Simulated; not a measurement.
# Cd3ZnN, PBE: a self-consistent calculation at fixed positions

Program: an electronic-structure code (development build), plane waves with its own PAW datasets. The cell is a known structure type with other elements put in, then strained and with its atoms displaced. It was generated, and needn't be a real material.

## Input

Lengths are in Å, energies in eV and positions fractional. Keys for the starting density, mixing and convergence are left out.

```yaml
crystal:
  lattice:
    - [4.384965, 0.005729, 0.067599]
    - [0.005729, 4.483295, 0.041589]
    - [0.067599, 0.041589, 4.382107]
  atoms:
    - { symbol: Cd, position: [0.002392, 0.502363, 0.500594] }
    - { symbol: Cd, position: [0.507116, 0.001567, 0.495986] }
    - { symbol: Cd, position: [0.498424, 0.500783, 0.000556] }
    - { symbol: Zn, position: [0.992923, 0.003651, 0.996013] }
    - { symbol: "N", position: [0.503383, 0.500285, 0.502548] }
kpoints:
  mp_grid: { grid: [4, 4, 4], shift: [0.0, 0.5, 0.0] }
magnetization:
  spin_polarized: false
scf:
  occupations: { method: fermi_dirac }
  lower_state_search: "off"
hamiltonian:
  pseudopotentials: { kind: paw }
  xc: pbe
basis:
  ecutwfc: 420
```

## Result

- Free energy: -28463.5209 eV per cell, -5692.7042 eV per atom (its zero depends on the PAW datasets)
- Energy extrapolated to zero smearing: -28463.4985 eV per cell
- Valence electrons: 77
- k-points at the start of the run: 32
- Spin: not polarised

Electrons near each atom are the smooth valence density's integral over a sphere (radii in Å: Cd 1.40, Zn 1.40, N 1.02). The spheres may overlap, only waves up to 11 Å⁻¹ are summed, and the values aren't ionic charges.

| Atom | Electrons |
|---|---|
| Cd 1 | 18.89 |
| Cd 2 | 18.85 |
| Cd 3 | 18.89 |
| Zn 4 | 11.08 |
| N 5 | 4.84 |

Long-wave Fourier components of the smooth valence density, as its integral over the cell times exp(-iG·r), in electrons:

| h k l | d, Å | Re | Im |
|---|---|---|---|
| 0 1 0 | 4.483 | -10.6 | -0.06 |
| 1 0 0 | 4.383 | -10.5 | 0.86 |
| 0 0 1 | 4.380 | -10.5 | -0.09 |
| 0 1 1 | 3.163 | -1.70 | -0.40 |
| 1 0 1 | 3.147 | -1.72 | 0.37 |
| 1 1 0 | 3.137 | -1.66 | 1.35 |
| 1 -1 0 | 3.131 | -1.69 | 1.21 |
| 0 1 -1 | 3.104 | -1.67 | -0.01 |
| 1 0 -1 | 3.052 | -1.68 | -0.83 |
| 1 1 1 | 2.594 | 40.8 | -0.26 |
| 1 -1 1 | 2.558 | 40.4 | 0.79 |
| 1 -1 -1 | 2.536 | 40.1 | -0.12 |
| 1 1 -1 | 2.509 | 39.7 | -1.15 |
| 0 2 0 | 2.241 | 41.0 | -0.95 |

This state isn't known to be the ground state.
